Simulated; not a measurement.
# MnO2V, PBE: a self-consistent calculation at fixed positions

Program: an electronic-structure code (development build), plane waves with its own PAW datasets. The cell is a known structure type with other elements put in, at an estimated volume. It was generated, and needn't be a real material.

## Input

Lengths are in Å, energies in eV and positions fractional. Keys for the starting density, mixing and convergence are left out.

```yaml
crystal:
  lattice:
    - [0.74698294, -1.32567724, -2.51988382]
    - [0.0, 1.52164502, -2.51988382]
    - [5.05318462, 1.32567724, 2.51988382]
  atoms:
    - { symbol: Mn, position: [0.5, 0.5, 0.5], spin: 4.5, spin_axis: [1.0, 0.0, 0.0] }
    - { symbol: O, position: [0.11, 0.11, 0.33] }
    - { symbol: O, position: [0.89, 0.89, 0.67] }
    - { symbol: V, position: [0.0, 0.0, 0.0], spin: 2, spin_axis: [1.0, 0.0, 0.0] }
kpoints:
  mp_grid: { grid: [7, 7, 3], shift: [0.5, 0.5, 0.0] }
magnetization:
  noncollinear: true
  spin_orbit: false
  spin_spiral: { q: [0.333333, 0.0, 0.0] }
scf:
  occupations: { method: fermi_dirac }
hamiltonian:
  pseudopotentials: { kind: paw }
  xc: pbe
basis:
  ecutwfc: 420
```

## Result

- Free energy: -7945.9874 eV per cell, -1986.4969 eV per atom (its zero depends on the PAW datasets)
- Energy extrapolated to zero smearing: -7945.9345 eV per cell
- Valence electrons: 40
- k-points at the start of the run: 74
- Spin: spinor wavefunctions

Electrons near each atom are the smooth valence density's integral over a sphere (radii in Å: Mn 1.40, O 0.95, V 1.40). The spheres may overlap, only waves up to 11 Å⁻¹ are summed, and the values aren't ionic charges. The spin moments are the program's own, under a smooth weight round each atom that overlaps its neighbours', so an atom can show some of a neighbour's spin and they needn't add up to the total. Each is in the spiral's frame at its atom.

| Atom | Electrons | Spin moment (x, y, z), μB |
|---|---|---|
| Mn 1 | 15.58 | 3.20, 0.00, 0.00 |
| O 2 | 5.86 | 0.35, 0.07, 0.00 |
| O 3 | 5.86 | 0.35, -0.07, 0.00 |
| V 4 | 12.83 | 1.06, 0.00, 0.00 |

Long-wave Fourier components of the smooth valence density, as its integral over the cell times exp(-iG·r), in electrons:

| h k l | d, Å | Re | Im |
|---|---|---|---|
| 0 0 1 | 5.546 | -7.25 | 0.00 |
| 0 0 2 | 2.773 | 13.2 | 0.00 |
| 1 0 0 | 2.520 | 4.01 | 0.00 |
| 1 1 -1 | 2.520 | 4.02 | 0.00 |
| 0 1 0 | 2.520 | 4.02 | 0.00 |
| 1 0 -1 | 2.437 | 17.4 | 0.00 |
| 1 1 0 | 2.437 | 17.4 | 0.00 |
| 0 1 -1 | 2.437 | 17.4 | 0.00 |
| 1 0 1 | 2.174 | 8.12 | 0.00 |
| 1 1 -2 | 2.174 | 8.13 | 0.00 |
| 0 1 1 | 2.174 | 8.13 | 0.00 |
| 1 0 -2 | 2.024 | -7.74 | 0.00 |
| 1 1 1 | 2.024 | -7.73 | 0.00 |
| 0 1 -2 | 2.024 | -7.73 | 0.00 |

This state isn't known to be the ground state.
